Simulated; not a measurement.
# Sb2In2, PBE: a self-consistent calculation at fixed positions

Program: an electronic-structure code (development build), plane waves with its own PAW datasets. The cell matches entry 1525500 of the Crystallography Open Database, at 1.023 times its volume per atom.

## Input

Lengths are in Å, energies in eV and positions fractional. Keys for the starting density, mixing and convergence are left out.

```yaml
crystal:
  lattice:
    - [5.755916, 0.0, 0.0]
    - [0.0, 5.398187, 0.0]
    - [0.0, 0.0, 3.086549]
  atoms:
    - { symbol: Sb, position: [0.0, 0.5, 0.165] }
    - { symbol: Sb, position: [0.5, 0.0, 0.835] }
    - { symbol: In, position: [0.0, 0.0, 0.0] }
    - { symbol: In, position: [0.5, 0.5, 0.0] }
kpoints:
  mp_grid: { grid: [3, 4, 6], shift: [0.0, 0.0, 0.5] }
magnetization:
  spin_polarized: false
scf:
  occupations: { method: fermi_dirac }
  lower_state_search: "off"
hamiltonian:
  pseudopotentials: { kind: paw }
  xc: pbe
basis:
  ecutwfc: 420
```

## Result

- Free energy: -24163.7155 eV per cell, -6040.9289 eV per atom (its zero depends on the PAW datasets)
- Energy extrapolated to zero smearing: -24163.6939 eV per cell
- Valence electrons: 56
- k-points at the start of the run: 18
- Spin: not polarised

Electrons near each atom are the smooth valence density's integral over a sphere (radii in Å: Sb 1.40, In 1.40). The spheres may overlap, only waves up to 11 Å⁻¹ are summed, and the values aren't ionic charges.

| Atom | Electrons |
|---|---|
| Sb 1 | 13.23 |
| Sb 2 | 13.23 |
| In 3 | 11.58 |
| In 4 | 11.58 |

Long-wave Fourier components of the smooth valence density, as its integral over the cell times exp(-iG·r), in electrons:

| h k l | d, Å | Re | Im |
|---|---|---|---|
| 1 1 0 | 3.938 | -3.10 | 0.00 |
| 1 -1 0 | 3.938 | -3.10 | 0.00 |
| 0 0 1 | 3.087 | 24.7 | 0.00 |
| 2 0 0 | 2.878 | 31.6 | 0.00 |
| 1 0 1 | 2.720 | 0.00 | -14.0 |
| 1 0 -1 | 2.720 | 0.00 | 14.0 |
| 0 2 0 | 2.699 | 29.7 | 0.00 |
| 0 1 1 | 2.679 | 0.00 | 13.8 |
| 0 1 -1 | 2.679 | 0.00 | -13.8 |
| 1 1 1 | 2.429 | 4.77 | 0.00 |
| 1 1 -1 | 2.429 | 4.77 | 0.00 |
| 1 -1 1 | 2.429 | 4.77 | 0.00 |
| 1 -1 -1 | 2.429 | 4.77 | 0.00 |
| 2 0 1 | 2.105 | 16.5 | 0.00 |

This state isn't known to be the ground state.
